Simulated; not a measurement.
# As2Rh2Ce2, PBE: a self-consistent calculation at fixed positions

Program: an electronic-structure code (development build), plane waves with its own PAW datasets. The cell is a known structure type with other elements put in, then strained and with its atoms displaced. It was generated, and needn't be a real material.

## Input

Lengths are in Å, energies in eV and positions fractional. Keys for the starting density, mixing and convergence are left out.

```yaml
crystal:
  lattice:
    - [-0.002295, 4.111617, 0.000251]
    - [4.111361, -0.002295, -0.000205]
    - [2.054899, 2.054212, -7.3442]
  atoms:
    - { symbol: As, position: [0.981903, 0.982701, 1.9e-05] }
    - { symbol: As, position: [0.747353, 0.28196, 0.516] }
    - { symbol: Rh, position: [0.180715, 0.206609, 0.657823] }
    - { symbol: Rh, position: [0.925626, 0.409755, 0.164688] }
    - { symbol: Ce, position: [0.598855, 0.630879, 0.833598] }
    - { symbol: Ce, position: [0.294014, 0.86132, 0.341695] }
kpoints:
  mp_grid: { grid: [5, 5, 3], shift: [0.0, 0.0, 0.5] }
magnetization:
  spin_polarized: false
scf:
  occupations: { method: fermi_dirac }
  lower_state_search: "off"
hamiltonian:
  pseudopotentials: { kind: paw }
  xc: pbe
basis:
  ecutwfc: 420
```

## Result

- Free energy: -35675.4839 eV per cell, -5945.9140 eV per atom (its zero depends on the PAW datasets)
- Energy extrapolated to zero smearing: -35675.3162 eV per cell
- Valence electrons: 88
- k-points at the start of the run: 38
- Spin: not polarised

Electrons near each atom are the smooth valence density's integral over a sphere (radii in Å: As 1.40, Rh 1.40, Ce 1.40). The spheres may overlap, only waves up to 11 Å⁻¹ are summed, and the values aren't ionic charges.

| Atom | Electrons |
|---|---|
| As 1 | 14.47 |
| As 2 | 14.59 |
| Rh 3 | 16.60 |
| Rh 4 | 16.46 |
| Ce 5 | 9.34 |
| Ce 6 | 9.33 |

Long-wave Fourier components of the smooth valence density, as its integral over the cell times exp(-iG·r), in electrons:

| h k l | d, Å | Re | Im |
|---|---|---|---|
| 0 0 1 | 7.344 | -0.94 | 1.30 |
| 1 0 0 | 3.959 | 21.3 | 4.63 |
| 1 0 1 | 3.959 | 17.9 | -4.07 |
| 0 1 1 | 3.959 | 7.54 | 20.2 |
| 0 1 0 | 3.959 | 1.67 | -19.6 |
| 0 0 2 | 3.672 | 6.01 | -13.7 |
| 1 0 -1 | 3.149 | 6.43 | 10.0 |
| 0 1 2 | 3.149 | -11.8 | 0.97 |
| 1 0 2 | 3.148 | 5.05 | -4.24 |
| 0 1 -1 | 3.148 | -2.35 | 8.98 |
| 1 -1 0 | 2.909 | 0.45 | -0.24 |
| 1 1 1 | 2.906 | -0.61 | 0.27 |
| 1 -1 -1 | 2.705 | 14.1 | -18.6 |
| 1 -1 1 | 2.704 | 9.66 | 24.4 |

This state isn't known to be the ground state.
